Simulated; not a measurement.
# YbMn2Sb2, a composed functional: a self-consistent calculation at fixed positions

Program: an electronic-structure code (development build), plane waves with its own PAW datasets. The cell matches entry 1525187 of the Crystallography Open Database, at 1.016 times its volume per atom.

## Input

Lengths are in Å, energies in eV and positions fractional. Keys for the starting density, mixing and convergence are left out.

```yaml
crystal:
  lattice:
    - [4.5456911, 0.0, 0.0]
    - [-2.27284555, 3.93668711, 0.0]
    - [0.0, 0.0, 7.47797348]
  atoms:
    - { symbol: Yb, position: [0.0, 0.0, 0.0] }
    - { symbol: Mn, position: [0.3333, 0.6667, 0.62] }
    - { symbol: Mn, position: [0.6667, 0.3333, 0.38] }
    - { symbol: Sb, position: [0.3333, 0.6667, 0.26] }
    - { symbol: Sb, position: [0.6667, 0.3333, 0.74] }
kpoints:
  mp_grid: { grid: [5, 5, 3], shift: [0.0, 0.0, 0.5] }
magnetization:
  spin_polarized: false
scf:
  occupations: { method: fermi_dirac, width: 0.0248 }
  lower_state_search: "off"
hamiltonian:
  pseudopotentials: { kind: paw }
  xc:
    exchange: { pbe: { weight: 1.0, kappa: 0.696, mu: 0.2325 } }
    correlation: pbe
basis:
  ecutwfc: 420
```

## Result

- Free energy: -34595.5300 eV per cell, -6919.1060 eV per atom (its zero depends on the PAW datasets)
- Energy extrapolated to zero smearing: -34595.5155 eV per cell
- Valence electrons: 84
- k-points at the start of the run: 24
- Spin: not polarised

Electrons near each atom are the smooth valence density's integral over a sphere (radii in Å: Yb 1.40, Mn 1.40, Sb 1.40). The spheres may overlap, only waves up to 11 Å⁻¹ are summed, and the values aren't ionic charges.

| Atom | Electrons |
|---|---|
| Yb 1 | 21.95 |
| Mn 2 | 14.14 |
| Mn 3 | 14.14 |
| Sb 4 | 13.19 |
| Sb 5 | 13.19 |

Long-wave Fourier components of the smooth valence density, as its integral over the cell times exp(-iG·r), in electrons:

| h k l | d, Å | Re | Im |
|---|---|---|---|
| 0 1 0 | 3.937 | -3.93 | 0.00 |
| 1 0 0 | 3.937 | -3.93 | 0.00 |
| 1 -1 0 | 3.937 | -3.95 | 0.00 |
| 0 0 2 | 3.739 | -0.88 | 0.00 |
| 0 1 1 | 3.483 | 30.4 | 0.00 |
| 0 1 -1 | 3.483 | 22.7 | 0.00 |
| 1 0 1 | 3.483 | 22.7 | 0.00 |
| 1 0 -1 | 3.483 | 30.4 | 0.00 |
| 1 -1 1 | 3.483 | 30.4 | 0.00 |
| 1 -1 -1 | 3.483 | 22.7 | 0.00 |
| 0 1 2 | 2.711 | 37.8 | 0.00 |
| 0 1 -2 | 2.711 | 7.95 | 0.00 |
| 1 0 2 | 2.711 | 7.95 | 0.00 |
| 1 0 -2 | 2.711 | 37.8 | 0.00 |

This state isn't known to be the ground state.
